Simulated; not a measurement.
# LiCs2O6Ga, PBE: a self-consistent calculation at fixed positions

Program: an electronic-structure code (development build), plane waves with its own PAW datasets. The cell is a known structure type with other elements put in, at an estimated volume. It was generated, and needn't be a real material.

## Input

Lengths are in Å, energies in eV and positions fractional. Keys for the starting density, mixing and convergence are left out.

```yaml
crystal:
  lattice:
    - [3.073415, 5.323309, 0.0]
    - [-3.073415, 5.323309, 0.0]
    - [0.0, 0.0, 5.002845]
  atoms:
    - { symbol: Li, position: [0.0, 0.0, 0.5] }
    - { symbol: Cs, position: [0.3333, 0.3333, 0.2699] }
    - { symbol: Cs, position: [0.6666, 0.6667, 0.7301] }
    - { symbol: O, position: [0.1388, 0.1392, 0.7618] }
    - { symbol: O, position: [0.722, 0.1388, 0.7618] }
    - { symbol: O, position: [0.1392, 0.722, 0.7618] }
    - { symbol: O, position: [0.278, 0.8608, 0.2382] }
    - { symbol: O, position: [0.8608, 0.8612, 0.2382] }
    - { symbol: O, position: [0.8612, 0.278, 0.2382] }
    - { symbol: Ga, position: [0.0, 0.0, 0.0] }
kpoints:
  mp_grid: { grid: [4, 4, 4], shift: [0.0, 0.0, 0.0] }
magnetization:
  spin_polarized: false
scf:
  occupations: { method: fermi_dirac }
  lower_state_search: "off"
hamiltonian:
  pseudopotentials: { kind: paw }
  xc: pbe
basis:
  ecutwfc: 420
```

## Result

- Free energy: -18723.7331 eV per cell, -1872.3733 eV per atom (its zero depends on the PAW datasets)
- Energy extrapolated to zero smearing: -18723.3694 eV per cell
- Valence electrons: 70
- k-points at the start of the run: 24
- Spin: not polarised

Electrons near each atom are the smooth valence density's integral over a sphere (radii in Å: Li 1.40, Cs 1.40, O 0.95, Ga 1.40). The spheres may overlap, only waves up to 11 Å⁻¹ are summed, and the values aren't ionic charges.

| Atom | Electrons |
|---|---|
| Li 1 | 4.22 |
| Cs 2 | 6.70 |
| Cs 3 | 6.70 |
| O 4 | 5.42 |
| O 5 | 5.42 |
| O 6 | 5.42 |
| O 7 | 5.42 |
| O 8 | 5.42 |
| O 9 | 5.42 |
| Ga 10 | 13.73 |

Long-wave Fourier components of the smooth valence density, as its integral over the cell times exp(-iG·r), in electrons:

| h k l | d, Å | Re | Im |
|---|---|---|---|
| 0 1 0 | 5.323 | 19.7 | 0.00 |
| 1 0 0 | 5.323 | 19.7 | 0.00 |
| 1 1 0 | 5.323 | 19.7 | 0.00 |
| 0 0 1 | 5.003 | 9.52 | 0.00 |
| 0 1 1 | 3.646 | 7.25 | 0.00 |
| 0 1 -1 | 3.646 | 10.8 | 0.00 |
| 1 0 1 | 3.646 | 7.25 | 0.00 |
| 1 0 -1 | 3.646 | 10.8 | 0.00 |
| 1 1 1 | 3.646 | 10.8 | 0.00 |
| 1 1 -1 | 3.646 | 7.25 | 0.00 |
| 1 2 0 | 3.073 | 10.7 | 0.04 |
| 1 -1 0 | 3.073 | 10.7 | 0.04 |
| 2 1 0 | 3.073 | 10.7 | -0.04 |
| 0 2 0 | 2.662 | -2.44 | 0.00 |

This state isn't known to be the ground state.
